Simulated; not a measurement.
# Be8O8, PBE: a self-consistent calculation at fixed positions

Program: an electronic-structure code (development build), plane waves with its own PAW datasets. The cell is strained, with displaced atoms. It was generated, and needn't be a real material.

## Input

Lengths are in Å, energies in eV and positions fractional. Keys for the starting density, mixing and convergence are left out.

```yaml
crystal:
  lattice:
    - [-3.807357, -0.001368, 0.002693]
    - [-1.906393, -3.823046, 1.909752]
    - [1.901008, 3.81904, 5.715858]
  atoms:
    - { symbol: Be, position: [0.005222, 0.007229, 0.999286] }
    - { symbol: Be, position: [0.00394, 0.492782, 0.501538] }
    - { symbol: Be, position: [0.503725, 0.76097, 0.756711] }
    - { symbol: Be, position: [0.750885, 0.631878, 0.130171] }
    - { symbol: Be, position: [0.490484, 0.255954, 0.244477] }
    - { symbol: Be, position: [0.240445, 0.887061, 0.378737] }
    - { symbol: Be, position: [0.751022, 0.13146, 0.62649] }
    - { symbol: Be, position: [0.253956, 0.382027, 0.872653] }
    - { symbol: O, position: [0.741336, 0.869626, 0.369621] }
    - { symbol: O, position: [0.983874, 0.758773, 0.758223] }
    - { symbol: O, position: [0.741987, 0.379779, 0.868779] }
    - { symbol: O, position: [0.489537, 0.008515, 0.004611] }
    - { symbol: O, position: [0.248009, 0.639726, 0.126336] }
    - { symbol: O, position: [0.011719, 0.241644, 0.249422] }
    - { symbol: O, position: [0.501298, 0.503355, 0.499999] }
    - { symbol: O, position: [0.242473, 0.11452, 0.625821] }
kpoints:
  mp_grid: { grid: [5, 4, 3], shift: [0.0, 0.0, 0.0] }
magnetization:
  spin_polarized: false
scf:
  occupations: { method: fermi_dirac }
  lower_state_search: "off"
hamiltonian:
  pseudopotentials: { kind: paw }
  xc: pbe
basis:
  ecutwfc: 420
```

## Result

- Free energy: -5296.5368 eV per cell, -331.0336 eV per atom (its zero depends on the PAW datasets)
- Energy extrapolated to zero smearing: -5296.5368 eV per cell
- Valence electrons: 64
- k-points at the start of the run: 31
- Spin: not polarised

Electrons near each atom are the smooth valence density's integral over a sphere (radii in Å: Be 1.31, O 0.95). The spheres may overlap, only waves up to 11 Å⁻¹ are summed, and the values aren't ionic charges.

| Atom | Electrons |
|---|---|
| Be 1 | 2.82 |
| Be 2 | 2.53 |
| Be 3 | 2.78 |
| Be 4 | 2.67 |
| Be 5 | 2.68 |
| Be 6 | 2.80 |
| Be 7 | 2.68 |
| Be 8 | 2.64 |
| O 9 | 5.79 |
| O 10 | 5.80 |
| O 11 | 5.79 |
| O 12 | 5.80 |
| O 13 | 5.79 |
| O 14 | 5.80 |
| O 15 | 5.78 |
| O 16 | 5.81 |

Long-wave Fourier components of the smooth valence density, as the integral over the cell of the density times exp(-iG·r), in electrons:

| h k l | d, Å | Re | Im |
|---|---|---|---|
| 0 0 1 | 6.821 | 0.33 | -0.15 |
| 0 1 0 | 4.239 | 0.98 | 0.57 |
| 0 1 -1 | 3.821 | 0.03 | 0.47 |
| 0 1 1 | 3.413 | 0.60 | -0.22 |
| 0 0 2 | 3.410 | -0.88 | 0.18 |
| 1 1 -1 | 3.409 | -0.07 | 0.26 |
| 1 0 0 | 3.407 | -0.22 | -0.21 |
| 1 1 0 | 3.327 | 0.09 | -1.13 |
| 1 0 -1 | 3.323 | 1.02 | -0.59 |
| 0 1 -2 | 2.837 | -0.11 | 0.73 |
| 1 0 1 | 2.832 | -0.74 | -0.12 |
| 1 1 -2 | 2.831 | 1.17 | 0.39 |
| 1 1 1 | 2.696 | -0.08 | 1.20 |
| 1 0 -2 | 2.692 | 0.13 | -0.88 |

This state isn't known to be the ground state.
